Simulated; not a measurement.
# NCuO3, ωPBEh: a self-consistent calculation at fixed positions

Program: an electronic-structure code (development build), plane waves with its own PAW datasets. The cell is a known structure type with other elements put in, at an estimated volume. It was generated, and needn't be a real material.

## Input

Lengths are in Å, energies in eV and positions fractional. Keys for the starting density, mixing and convergence are left out.

```yaml
crystal:
  lattice:
    - [3.456745, 0.0, 0.0]
    - [0.0, 3.456745, 0.0]
    - [0.0, 0.0, 3.456745]
  atoms:
    - { symbol: "N", position: [0.0, 0.0, 0.0] }
    - { symbol: Cu, position: [0.5, 0.5, 0.5], spin: 1.0 }
    - { symbol: O, position: [0.0, 0.5, 0.5] }
    - { symbol: O, position: [0.5, 0.0, 0.5] }
    - { symbol: O, position: [0.5, 0.5, 0.0] }
kpoints:
  mp_grid: { grid: [3, 3, 3], shift: [0, 0, 0] }
magnetization:
  spin_polarized: true
scf:
  occupations: { method: fermi_dirac }
hamiltonian:
  pseudopotentials: { kind: paw }
  xc: wpbeh
basis:
  ecutwfc: 420
```

## Result

- Free energy: -8692.5615 eV per cell, -1738.5123 eV per atom (its zero depends on the PAW datasets)
- Energy extrapolated to zero smearing: -8692.5495 eV per cell
- Valence electrons: 42
- Spin: collinear
- Total spin moment of the cell: about -0.1 μB

Electrons near each atom are the smooth valence density's integral over a sphere (radii in Å: N 1.02, Cu 1.40, O 0.95). The spheres may overlap, only waves up to 11 Å⁻¹ are summed, and the values aren't ionic charges. The spin moments are the program's own, from other spheres that don't overlap.

| Atom | Electrons | Spin moment, μB |
|---|---|---|
| N 1 | 4.07 | -2.16 |
| Cu 2 | 22.30 | 0.21 |
| O 3 | 5.64 | 0.57 |
| O 4 | 5.64 | 0.57 |
| O 5 | 5.64 | 0.57 |

Long-wave Fourier components of the smooth valence density, as its integral over the cell times exp(-iG·r), in electrons:

| h k l | d, Å | Re | Im |
|---|---|---|---|
| 0 0 1 | 3.457 | -16.4 | 0.00 |
| 0 1 0 | 3.457 | -16.4 | 0.00 |
| 1 0 0 | 3.457 | -16.4 | 0.00 |
| 0 1 1 | 2.444 | 11.7 | 0.00 |
| 0 1 -1 | 2.444 | 11.7 | 0.00 |
| 1 0 1 | 2.444 | 11.7 | 0.00 |
| 1 0 -1 | 2.444 | 11.7 | 0.00 |
| 1 1 0 | 2.444 | 11.7 | 0.00 |
| 1 -1 0 | 2.444 | 11.7 | 0.00 |
| 1 1 1 | 1.996 | -0.49 | 0.00 |
| 1 1 -1 | 1.996 | -0.49 | 0.00 |
| 1 -1 1 | 1.996 | -0.49 | 0.00 |
| 1 -1 -1 | 1.996 | -0.49 | 0.00 |
| 0 0 2 | 1.728 | 18.6 | 0.00 |

This state isn't known to be the ground state.
